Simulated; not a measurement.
# Nb2Tl2Ge2, HSE06: a self-consistent calculation at fixed positions

Program: an electronic-structure code (development build), plane waves with its own PAW datasets. The cell is a known structure type with other elements put in, then strained and with its atoms displaced. It was generated, and needn't be a real material.

## Input

Lengths are in Å, energies in eV and positions fractional. Keys for the starting density, mixing and convergence are left out.

```yaml
crystal:
  lattice:
    - [4.377319, 7.4e-05, 3.2e-05]
    - [7.4e-05, 4.376819, -6.0e-06]
    - [5.5e-05, -1.0e-05, 7.480423]
  atoms:
    - { symbol: Nb, position: [0.995037, 0.004264, 0.985736] }
    - { symbol: Nb, position: [0.482698, 0.566085, 0.979949] }
    - { symbol: Tl, position: [0.521839, 0.047927, 0.677469] }
    - { symbol: Tl, position: [0.023247, 0.490303, 0.344089] }
    - { symbol: Ge, position: [0.508207, 0.988502, 0.199076] }
    - { symbol: Ge, position: [0.998091, 0.500852, 0.783642] }
kpoints:
  mp_grid: { grid: [3, 3, 1], shift: [0, 0, 0] }
magnetization:
  spin_polarized: false
scf:
  occupations: { method: cold, width: 0.0945 }
hamiltonian:
  pseudopotentials: { kind: paw }
  xc: hse06
basis:
  ecutwfc: 420
```

## Result

The hybrid ran on the mesh above. Its free energy and density were then corrected to a 4×4×3 mesh, by adding the change that a PBE run showed between the two meshes.

- Free energy: -40594.3098 eV per cell, -6765.7183 eV per atom (its zero depends on the PAW datasets)
- Valence electrons: 80
- k-points at the start of the run: 5
- Spin: not polarised

Electrons near each atom are the smooth valence density's integral over a sphere (radii in Å: Nb 1.40, Tl 1.40, Ge 1.40). The spheres may overlap, only waves up to 11 Å⁻¹ are summed, and the values aren't ionic charges.

| Atom | Electrons |
|---|---|
| Nb 1 | 11.28 |
| Nb 2 | 11.38 |
| Tl 3 | 11.26 |
| Tl 4 | 11.22 |
| Ge 5 | 13.05 |
| Ge 6 | 13.12 |

Long-wave Fourier components of the smooth valence density, as its integral over the cell times exp(-iG·r), in electrons:

| h k l | d, Å | Re | Im |
|---|---|---|---|
| 0 0 1 | 7.480 | 18.2 | 3.64 |
| 1 0 0 | 4.377 | 0.06 | -0.08 |
| 0 1 0 | 4.377 | 0.38 | 1.11 |
| 1 0 1 | 3.778 | -3.57 | 5.80 |
| 1 0 -1 | 3.778 | -0.45 | -6.34 |
| 0 1 -1 | 3.778 | 0.93 | 11.7 |
| 0 1 1 | 3.778 | 5.12 | -1.89 |
| 0 0 2 | 3.740 | -10.5 | 2.72 |
| 1 1 0 | 3.095 | -19.7 | 1.27 |
| 1 -1 0 | 3.095 | -20.7 | 5.28 |
| 1 1 1 | 2.860 | 11.7 | -2.34 |
| 1 1 -1 | 2.860 | 15.5 | -4.68 |
| 1 -1 1 | 2.860 | 16.1 | 4.11 |
| 1 -1 -1 | 2.860 | 10.4 | 3.18 |

This state isn't known to be the ground state.
